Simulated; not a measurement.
# LiBiF6, BLYP: a self-consistent calculation at fixed positions

Program: an electronic-structure code (development build), plane waves with its own PAW datasets. The cell is strained, with displaced atoms. It was generated, and needn't be a real material.

## Input

Lengths are in Å, energies in eV and positions fractional. Keys for the starting density, mixing and convergence are left out.

```yaml
crystal:
  lattice:
    - [5.308265, 0.033855, -0.049456]
    - [-2.624813, 4.448521, 0.081652]
    - [-0.064061, -2.9178, 4.5867]
  atoms:
    - { symbol: Li, position: [0.51875, 0.024172, 0.433323] }
    - { symbol: Bi, position: [0.989994, 0.984122, 0.943355] }
    - { symbol: F, position: [0.37851, 0.215064, 0.25684] }
    - { symbol: F, position: [0.970467, 0.396824, 0.20402] }
    - { symbol: F, position: [0.766396, 0.800567, 0.222981] }
    - { symbol: F, position: [0.638921, 0.782745, 0.747611] }
    - { symbol: F, position: [0.022583, 0.633536, 0.813984] }
    - { symbol: F, position: [0.162764, 0.139961, 0.699365] }
kpoints:
  mp_grid: { grid: [4, 5, 4], shift: [0.0, 0.5, 0.0] }
magnetization:
  spin_polarized: false
scf:
  occupations: { method: gaussian, width: 0.1541 }
  lower_state_search: "off"
hamiltonian:
  pseudopotentials: { kind: paw }
  xc: blyp
basis:
  ecutwfc: 420
```

## Result

- Free energy: -17489.9156 eV per cell, -2186.2394 eV per atom (its zero depends on the PAW datasets)
- Energy extrapolated to zero smearing: -17489.9156 eV per cell
- Valence electrons: 60
- k-points at the start of the run: 42
- Spin: not polarised

Electrons near each atom are the smooth valence density's integral over a sphere (radii in Å: Li 1.40, Bi 1.40, F 0.96). The spheres may overlap, only waves up to 11 Å⁻¹ are summed, and the values aren't ionic charges.

| Atom | Electrons |
|---|---|
| Li 1 | 2.49 |
| Bi 2 | 14.89 |
| F 3 | 6.71 |
| F 4 | 6.69 |
| F 5 | 6.67 |
| F 6 | 7.04 |
| F 7 | 6.90 |
| F 8 | 6.77 |

Long-wave Fourier components of the smooth valence density, as the integral over the cell of the density times exp(-iG·r), in electrons:

| h k l | d, Å | Re | Im |
|---|---|---|---|
| 0 0 1 | 4.623 | 11.1 | 2.10 |
| 1 0 0 | 4.352 | 16.0 | 2.53 |
| 1 -1 0 | 4.349 | 17.3 | -1.65 |
| 0 1 -1 | 4.218 | 13.6 | -0.68 |
| 1 0 -1 | 3.833 | 10.1 | -3.66 |
| 0 1 0 | 3.798 | 10.7 | 2.57 |
| 1 -1 1 | 3.745 | 4.52 | 5.00 |
| 1 -1 -1 | 2.795 | 5.86 | -4.76 |
| 1 0 1 | 2.762 | 14.5 | 8.14 |
| 0 1 -2 | 2.705 | 10.7 | -4.32 |
| 2 -1 0 | 2.654 | -9.40 | 0.32 |
| 1 1 -1 | 2.611 | 1.49 | -3.48 |
| 1 -2 1 | 2.581 | -5.05 | 0.10 |
| 0 1 1 | 2.384 | -6.66 | 6.76 |

This state isn't known to be the ground state.
